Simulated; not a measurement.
# Bi2IPrO4, a composed functional: a self-consistent calculation at fixed positions

Program: an electronic-structure code (development build), plane waves with its own PAW datasets. The cell is a known structure type with other elements put in, then strained and with its atoms displaced. It was generated, and needn't be a real material.

## Input

Lengths are in Å, energies in eV and positions fractional. Keys for the starting density, mixing and convergence are left out.

```yaml
crystal:
  lattice:
    - [3.958197, -0.077349, -0.109492]
    - [-0.077349, 3.811605, -0.117412]
    - [-0.268047, -0.287436, 9.242185]
  atoms:
    - { symbol: Bi, position: [0.492073, 0.536825, 0.723964] }
    - { symbol: Bi, position: [0.487654, 0.484814, 0.26972] }
    - { symbol: I, position: [0.004177, 0.986639, 0.485321] }
    - { symbol: Pr, position: [0.020899, 0.035867, 0.995243] }
    - { symbol: O, position: [0.470367, 0.974463, 0.865122] }
    - { symbol: O, position: [0.008517, 0.474621, 0.864011] }
    - { symbol: O, position: [0.51374, 0.988108, 0.146958] }
    - { symbol: O, position: [0.007217, 0.514611, 0.145933] }
kpoints:
  mp_grid: { grid: [5, 5, 2], shift: [0.0, 0.5, 0.0] }
magnetization:
  spin_polarized: false
scf:
  occupations: { method: cold, width: 0.2348 }
  lower_state_search: standard
hamiltonian:
  pseudopotentials: { kind: paw }
  xc: { exchange: r2scan, correlation: pbe }
basis:
  ecutwfc: 500
```

## Result

- Free energy: -41571.4100 eV per cell, -5196.4263 eV per atom (its zero depends on the PAW datasets)
- Energy extrapolated to zero smearing: -41571.3673 eV per cell
- Valence electrons: 84
- k-points at the start of the run: 26
- Spin: not polarised

Electrons near each atom are the smooth valence density's integral over a sphere (radii in Å: Bi 1.40, I 1.40, Pr 1.40, O 0.95). The spheres may overlap, only waves up to 11 Å⁻¹ are summed, and the values aren't ionic charges.

| Atom | Electrons |
|---|---|
| Bi 1 | 12.69 |
| Bi 2 | 12.75 |
| I 3 | 15.17 |
| Pr 4 | 10.64 |
| O 5 | 5.79 |
| O 6 | 5.76 |
| O 7 | 5.75 |
| O 8 | 5.76 |

Long-wave Fourier components of the smooth valence density, as the integral over the cell of the density times exp(-iG·r), in electrons:

| h k l | d, Å | Re | Im |
|---|---|---|---|
| 0 0 1 | 9.217 | 6.68 | -1.74 |
| 0 0 2 | 4.609 | -3.33 | 2.43 |
| 1 0 0 | 3.951 | 0.33 | -3.60 |
| 0 1 0 | 3.804 | 0.33 | 1.48 |
| 1 0 -1 | 3.711 | -2.60 | -0.40 |
| 0 1 -1 | 3.598 | 0.09 | -1.59 |
| 1 0 1 | 3.557 | -1.00 | -1.83 |
| 0 1 1 | 3.440 | -4.04 | -2.78 |
| 1 0 -2 | 3.090 | 30.0 | -2.83 |
| 0 0 3 | 3.072 | -13.7 | -0.19 |
| 0 1 -2 | 3.030 | 29.0 | -4.26 |
| 1 0 2 | 2.916 | 30.9 | 2.74 |
| 0 1 2 | 2.846 | 29.8 | 1.15 |
| 1 -1 0 | 2.800 | 11.5 | 2.60 |

This state isn't known to be the ground state. Spin polarisation was switched off, and a magnetic state may lie much lower.
